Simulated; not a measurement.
# SrEuCl3, a composed functional: a self-consistent calculation at fixed positions

Program: an electronic-structure code (development build), plane waves with its own PAW datasets. The cell is a known structure type with other elements put in, at an estimated volume. It was generated, and needn't be a real material.

## Input

Lengths are in Å, energies in eV and positions fractional. Keys for the starting density, mixing and convergence are left out.

```yaml
crystal:
  lattice:
    - [5.47666733, 0.0, 0.0]
    - [0.0, 5.47666733, 0.0]
    - [0.0, 0.0, 5.50704968]
  atoms:
    - { symbol: Sr, position: [0.0, 0.0, 0.0] }
    - { symbol: Eu, position: [0.5, 0.5, 0.512], spin: 7.0 }
    - { symbol: Cl, position: [0.5, 0.5, 0.974] }
    - { symbol: Cl, position: [0.0, 0.5, 0.5] }
    - { symbol: Cl, position: [0.5, 0.0, 0.5] }
kpoints:
  mp_grid: { grid: [2, 2, 2], shift: [0, 0, 0] }
magnetization:
  spin_polarized: true
scf:
  occupations: { method: fermi_dirac, width: 0.071 }
hamiltonian:
  pseudopotentials: { kind: paw }
  xc:
    exchange: pbe
    correlation: pbe
    exx: { coeff: 0.153, omega: 0.295 }
basis:
  ecutwfc: 420
```

## Result

The hybrid ran on the mesh above. Its free energy and density were then corrected to a 4×4×3 mesh, by adding the change that a PBE run showed between the two meshes.

- Free energy: -15562.4174 eV per cell, -3112.4835 eV per atom (its zero depends on the PAW datasets)
- Valence electrons: 48
- k-points at the start of the run: 6
- Spin: collinear
- Total spin moment of the cell: about 6.9 μB

Electrons near each atom are the smooth valence density's integral over a sphere (radii in Å: Sr 1.40, Eu 1.40, Cl 1.28). The spheres may overlap, only waves up to 11 Å⁻¹ are summed, and the values aren't ionic charges. The spin moments are the program's own, from other spheres that don't overlap.

| Atom | Electrons | Spin moment, μB |
|---|---|---|
| Sr 1 | 7.84 | 0.07 |
| Eu 2 | 14.94 | 6.75 |
| Cl 3 | 6.28 | 0.00 |
| Cl 4 | 6.26 | 0.00 |
| Cl 5 | 6.26 | 0.00 |

Long-wave Fourier components of the smooth valence density, as its integral over the cell times exp(-iG·r), in electrons:

| h k l | d, Å | Re | Im |
|---|---|---|---|
| 0 0 1 | 5.507 | -12.4 | 2.01 |
| 0 1 0 | 5.477 | -12.3 | 0.00 |
| 1 0 0 | 5.477 | -12.3 | 0.00 |
| 0 1 1 | 3.883 | 12.9 | -1.68 |
| 0 1 -1 | 3.883 | 12.9 | 1.68 |
| 1 0 1 | 3.883 | 12.9 | -1.68 |
| 1 0 -1 | 3.883 | 12.9 | 1.68 |
| 1 1 0 | 3.873 | 12.8 | 0.00 |
| 1 -1 0 | 3.873 | 12.8 | 0.00 |
| 1 1 1 | 3.168 | 5.97 | 1.41 |
| 1 1 -1 | 3.168 | 5.97 | -1.41 |
| 1 -1 1 | 3.168 | 5.97 | 1.41 |
| 1 -1 -1 | 3.168 | 5.97 | -1.41 |
| 0 0 2 | 2.753 | 22.3 | -0.33 |

This state isn't known to be the ground state.
